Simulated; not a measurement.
# Hf4Cd2As4, a composed functional: a self-consistent calculation at fixed positions

Program: an electronic-structure code (development build), plane waves with its own PAW datasets. The cell is a known structure type with other elements put in, at an estimated volume, with no exact symmetry. It was generated, and needn't be a real material.

## Input

Lengths are in Å, energies in eV and positions fractional. Keys for the starting density, mixing and convergence are left out.

```yaml
crystal:
  lattice:
    - [4.23667442, -0.00033137, -0.00046876]
    - [2.11896559, -8.0243278, -0.00105775]
    - [0.00082236, -0.00076174, -7.43015201]
  atoms:
    - { symbol: Hf, position: [0.293617, 0.402899, 0.393578] }
    - { symbol: Hf, position: [0.718596, 0.593296, 0.896891] }
    - { symbol: Hf, position: [0.444778, 0.075375, 0.726846] }
    - { symbol: Hf, position: [0.527481, 0.932971, 0.233219] }
    - { symbol: Cd, position: [0.099128, 0.808246, 0.581624] }
    - { symbol: Cd, position: [0.914589, 0.19105, 0.079802] }
    - { symbol: As, position: [0.057575, 0.881077, 0.939053] }
    - { symbol: As, position: [0.94886, 0.119025, 0.432232] }
    - { symbol: As, position: [0.335006, 0.336597, 0.002517] }
    - { symbol: As, position: [0.660751, 0.650262, 0.508412] }
kpoints:
  mp_grid: { grid: [5, 3, 3], shift: [0.0, 0.0, 0.0] }
magnetization:
  spin_polarized: false
scf:
  occupations: { method: fermi_dirac }
  lower_state_search: "off"
hamiltonian:
  pseudopotentials: { kind: paw }
  xc: { exchange: rpbe, correlation: pbe }
basis:
  ecutwfc: 420
```

## Result

- Free energy: -98906.6613 eV per cell, -9890.6661 eV per atom (its zero depends on the PAW datasets)
- Energy extrapolated to zero smearing: -98906.4997 eV per cell
- Valence electrons: 204
- k-points at the start of the run: 23
- Spin: not polarised

Electrons near each atom are the smooth valence density's integral over a sphere (radii in Å: Hf 1.40, Cd 1.40, As 1.40). The spheres may overlap, only waves up to 11 Å⁻¹ are summed, and the values aren't ionic charges.

| Atom | Electrons |
|---|---|
| Hf 1 | 23.59 |
| Hf 2 | 23.58 |
| Hf 3 | 23.67 |
| Hf 4 | 23.68 |
| Cd 5 | 18.93 |
| Cd 6 | 18.99 |
| As 7 | 14.03 |
| As 8 | 14.07 |
| As 9 | 14.19 |
| As 10 | 14.15 |

Long-wave Fourier components of the smooth valence density, as its integral over the cell times exp(-iG·r), in electrons:

| h k l | d, Å | Re | Im |
|---|---|---|---|
| 0 1 0 | 8.024 | 22.2 | -2.25 |
| 0 0 1 | 7.430 | -0.31 | -0.36 |
| 0 1 1 | 5.452 | -19.7 | -12.5 |
| 0 1 -1 | 5.451 | 19.6 | -10.2 |
| 1 1 0 | 4.096 | -17.0 | -4.13 |
| 1 0 0 | 4.096 | -12.3 | -4.87 |
| 0 2 0 | 4.012 | 9.20 | -1.83 |
| 0 0 2 | 3.715 | 26.3 | 17.0 |
| 1 1 1 | 3.588 | 2.20 | -16.8 |
| 1 0 1 | 3.587 | -0.08 | 20.0 |
| 1 1 -1 | 3.587 | -4.91 | -15.2 |
| 1 0 -1 | 3.587 | 5.45 | 18.0 |
| 0 2 1 | 3.531 | 32.1 | -2.48 |
| 0 2 -1 | 3.530 | -34.5 | 0.50 |

This state isn't known to be the ground state.
